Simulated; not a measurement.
# Ag2Sc2O4, r2SCAN: a self-consistent calculation at fixed positions

Program: an electronic-structure code (development build), plane waves with its own PAW datasets. The cell is strained, with displaced atoms. It was generated, and needn't be a real material.

## Input

Lengths are in Å, energies in eV and positions fractional. Keys for the starting density, mixing and convergence are left out.

```yaml
crystal:
  lattice:
    - [1.67446, 2.829808, 0.013633]
    - [-1.646738, 2.813803, 0.012846]
    - [0.003012, 0.05857, 12.570224]
  atoms:
    - { symbol: Ag, position: [0.273853, 0.351214, 0.246187] }
    - { symbol: Ag, position: [0.64969, 0.684922, 0.735992] }
    - { symbol: Sc, position: [0.052465, 0.00997, 0.010417] }
    - { symbol: Sc, position: [0.027728, 0.979267, 0.489259] }
    - { symbol: O, position: [0.336445, 0.334277, 0.071261] }
    - { symbol: O, position: [0.599115, 0.697173, 0.584794] }
    - { symbol: O, position: [0.294008, 0.307409, 0.418669] }
    - { symbol: O, position: [0.657114, 0.691291, 0.917574] }
kpoints:
  mp_grid: { grid: [6, 6, 2], shift: [0.5, 0.5, 0.5] }
magnetization:
  spin_polarized: false
scf:
  occupations: { method: gaussian, width: 0.2943 }
  lower_state_search: "off"
hamiltonian:
  pseudopotentials: { kind: paw }
  xc: r2scan
basis:
  ecutwfc: 500
```

## Result

- Free energy: -21771.2762 eV per cell, -2721.4095 eV per atom (its zero depends on the PAW datasets)
- Energy extrapolated to zero smearing: -21771.2719 eV per cell
- Valence electrons: 84
- k-points at the start of the run: 36
- Spin: not polarised

Electrons near each atom are the smooth valence density's integral over a sphere (radii in Å: Ag 1.40, Sc 1.40, O 0.95). The spheres may overlap, only waves up to 11 Å⁻¹ are summed, and the values aren't ionic charges.

| Atom | Electrons |
|---|---|
| Ag 1 | 17.97 |
| Ag 2 | 18.15 |
| Sc 3 | 10.10 |
| Sc 4 | 10.03 |
| O 5 | 5.79 |
| O 6 | 5.76 |
| O 7 | 5.77 |
| O 8 | 5.65 |

Long-wave Fourier components of the smooth valence density, as the integral over the cell of the density times exp(-iG·r), in electrons:

| h k l | d, Å | Re | Im |
|---|---|---|---|
| 0 0 1 | 12.570 | -0.93 | -0.89 |
| 0 0 2 | 6.285 | -3.19 | -3.40 |
| 0 0 3 | 4.190 | 4.11 | -2.40 |
| 0 0 4 | 3.143 | 30.1 | 5.59 |
| 1 0 0 | 2.874 | -6.88 | -7.05 |
| 0 1 0 | 2.850 | -6.88 | 2.08 |
| 1 1 0 | 2.822 | -12.6 | -5.67 |
| 1 0 1 | 2.805 | -28.1 | -8.18 |
| 1 0 -1 | 2.799 | 28.7 | 6.65 |
| 0 1 1 | 2.782 | -28.5 | -0.38 |
| 0 1 -1 | 2.777 | 27.5 | -3.97 |
| 1 1 1 | 2.759 | 24.9 | 3.21 |
| 1 1 -1 | 2.748 | -24.9 | -1.59 |
| 1 0 2 | 2.619 | 14.9 | 1.07 |

This state isn't known to be the ground state.
